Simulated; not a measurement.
# GeSrP2O8, r2SCAN: a self-consistent calculation at fixed positions

Program: an electronic-structure code (development build), plane waves with its own PAW datasets. The cell is strained, with displaced atoms. It was generated, and needn't be a real material.

## Input

Lengths are in Å, energies in eV and positions fractional. Keys for the starting density, mixing and convergence are left out.

```yaml
crystal:
  lattice:
    - [3.888172, 2.523221, 0.009538]
    - [3.855459, -2.47247, -0.010339]
    - [0.513779, -0.025393, -7.206381]
  atoms:
    - { symbol: Ge, position: [0.03184, 0.962856, 0.993012] }
    - { symbol: Sr, position: [0.006596, 0.013037, 0.511004] }
    - { symbol: P, position: [0.394083, 0.340725, 0.789152] }
    - { symbol: P, position: [0.629549, 0.622182, 0.218654] }
    - { symbol: O, position: [0.198954, 0.229369, 0.945281] }
    - { symbol: O, position: [0.782245, 0.77774, 0.048713] }
    - { symbol: O, position: [0.32132, 0.351167, 0.598593] }
    - { symbol: O, position: [0.682013, 0.702681, 0.382765] }
    - { symbol: O, position: [0.736028, 0.220671, 0.844942] }
    - { symbol: O, position: [0.740248, 0.292577, 0.210136] }
    - { symbol: O, position: [0.256937, 0.771472, 0.196143] }
    - { symbol: O, position: [0.250797, 0.779574, 0.792392] }
kpoints:
  mp_grid: { grid: [4, 4, 3], shift: [0.0, 0.5, 0.5] }
magnetization:
  spin_polarized: false
scf:
  occupations: { method: fermi_dirac }
  lower_state_search: "off"
hamiltonian:
  pseudopotentials: { kind: paw }
  xc: r2scan
basis:
  ecutwfc: 500
```

## Result

- Free energy: -13929.8151 eV per cell, -1160.8179 eV per atom (its zero depends on the PAW datasets)
- Energy extrapolated to zero smearing: -13929.8151 eV per cell
- Valence electrons: 82
- k-points at the start of the run: 24
- Spin: not polarised

Electrons near each atom are the smooth valence density's integral over a sphere (radii in Å: Ge 1.40, Sr 1.40, P 1.39, O 0.95). The spheres may overlap, only waves up to 11 Å⁻¹ are summed, and the values aren't ionic charges.

| Atom | Electrons |
|---|---|
| Ge 1 | 15.76 |
| Sr 2 | 8.02 |
| P 3 | 9.15 |
| P 4 | 11.25 |
| O 5 | 6.03 |
| O 6 | 6.00 |
| O 7 | 6.02 |
| O 8 | 6.18 |
| O 9 | 6.08 |
| O 10 | 6.14 |
| O 11 | 6.00 |
| O 12 | 5.87 |

Long-wave Fourier components of the smooth valence density, as the integral over the cell of the density times exp(-iG·r), in electrons:

| h k l | d, Å | Re | Im |
|---|---|---|---|
| 0 0 1 | 7.206 | 16.1 | -0.06 |
| 1 0 0 | 4.221 | 10.4 | -1.86 |
| 0 1 0 | 4.169 | 11.8 | 2.65 |
| 1 1 0 | 3.862 | 20.5 | -1.20 |
| 1 0 1 | 3.694 | 22.0 | 0.91 |
| 0 1 1 | 3.681 | 20.7 | 4.26 |
| 0 0 2 | 3.603 | 7.60 | 2.55 |
| 1 0 -1 | 3.592 | -3.33 | -1.45 |
| 0 1 -1 | 3.540 | -1.44 | -1.29 |
| 1 1 1 | 3.510 | -1.86 | 0.72 |
| 1 1 -1 | 3.307 | 16.1 | -1.33 |
| 0 1 2 | 2.789 | 14.8 | 2.26 |
| 1 0 2 | 2.785 | 11.8 | -0.75 |
| 1 1 2 | 2.733 | -0.28 | 2.30 |

This state isn't known to be the ground state.
